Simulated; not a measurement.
# O4K4Pd4, BLYP: a self-consistent calculation at fixed positions

Program: an electronic-structure code (development build), plane waves with its own PAW datasets. The cell is a known structure type with other elements put in, then strained and with its atoms displaced. It was generated, and needn't be a real material.

## Input

Lengths are in Å, energies in eV and positions fractional. Keys for the starting density, mixing and convergence are left out.

```yaml
crystal:
  lattice:
    - [0.109625, -0.002918, 5.29588]
    - [4.805066, -4.839777, 2.750266]
    - [4.89764, 5.041975, -2.550921]
  atoms:
    - { symbol: O, position: [0.970457, 0.321175, 0.288613] }
    - { symbol: O, position: [0.293906, 0.69542, 0.340895] }
    - { symbol: O, position: [0.994365, 0.735142, 0.729829] }
    - { symbol: O, position: [0.69291, 0.301113, 0.718218] }
    - { symbol: K, position: [0.524091, 0.658149, 0.681507] }
    - { symbol: K, position: [0.167336, 0.339178, 0.68654] }
    - { symbol: K, position: [0.492758, 0.293139, 0.301402] }
    - { symbol: K, position: [0.84581, 0.674164, 0.345388] }
    - { symbol: Pd, position: [0.122199, 0.02636, 0.297674] }
    - { symbol: Pd, position: [0.161195, 0.720698, 0.986651] }
    - { symbol: Pd, position: [0.871032, 0.998566, 0.700583] }
    - { symbol: Pd, position: [0.784649, 0.319931, 0.984214] }
kpoints:
  mp_grid: { grid: [4, 3, 3], shift: [0.0, 0.5, 0.5] }
magnetization:
  spin_polarized: false
scf:
  occupations: { method: fermi_dirac }
  lower_state_search: "off"
hamiltonian:
  pseudopotentials: { kind: paw }
  xc: blyp
basis:
  ecutwfc: 420
```

## Result

- Free energy: -36400.2628 eV per cell, -3033.3552 eV per atom (its zero depends on the PAW datasets)
- Energy extrapolated to zero smearing: -36400.0729 eV per cell
- Valence electrons: 132
- k-points at the start of the run: 19
- Spin: not polarised

Electrons near each atom are the smooth valence density's integral over a sphere (radii in Å: O 0.95, K 1.40, Pd 1.40). The spheres may overlap, only waves up to 11 Å⁻¹ are summed, and the values aren't ionic charges.

| Atom | Electrons |
|---|---|
| O 1 | 5.59 |
| O 2 | 5.50 |
| O 3 | 5.80 |
| O 4 | 5.68 |
| K 5 | 7.96 |
| K 6 | 7.90 |
| K 7 | 7.89 |
| K 8 | 7.95 |
| Pd 9 | 17.15 |
| Pd 10 | 17.36 |
| Pd 11 | 17.58 |
| Pd 12 | 17.36 |

Long-wave Fourier components of the smooth valence density, as its integral over the cell times exp(-iG·r), in electrons:

| h k l | d, Å | Re | Im |
|---|---|---|---|
| 0 0 1 | 7.063 | 3.26 | 4.14 |
| 0 1 0 | 6.777 | 1.73 | -1.36 |
| 0 1 -1 | 4.936 | -6.61 | 0.58 |
| 0 1 1 | 4.845 | -14.9 | -2.40 |
| 1 1 0 | 4.728 | 41.4 | 2.04 |
| 1 1 -1 | 4.669 | 37.6 | -3.67 |
| 1 0 0 | 4.660 | 32.9 | 3.73 |
| 1 0 -1 | 4.566 | 25.5 | 1.76 |
| 0 0 2 | 3.531 | -25.7 | 8.62 |
| 1 1 1 | 3.457 | -2.09 | 5.73 |
| 1 0 1 | 3.446 | -13.3 | 2.01 |
| 1 2 0 | 3.391 | -5.53 | 3.15 |
| 1 1 -2 | 3.389 | -2.12 | -3.15 |
| 0 2 0 | 3.389 | -23.1 | 2.13 |

This state isn't known to be the ground state.
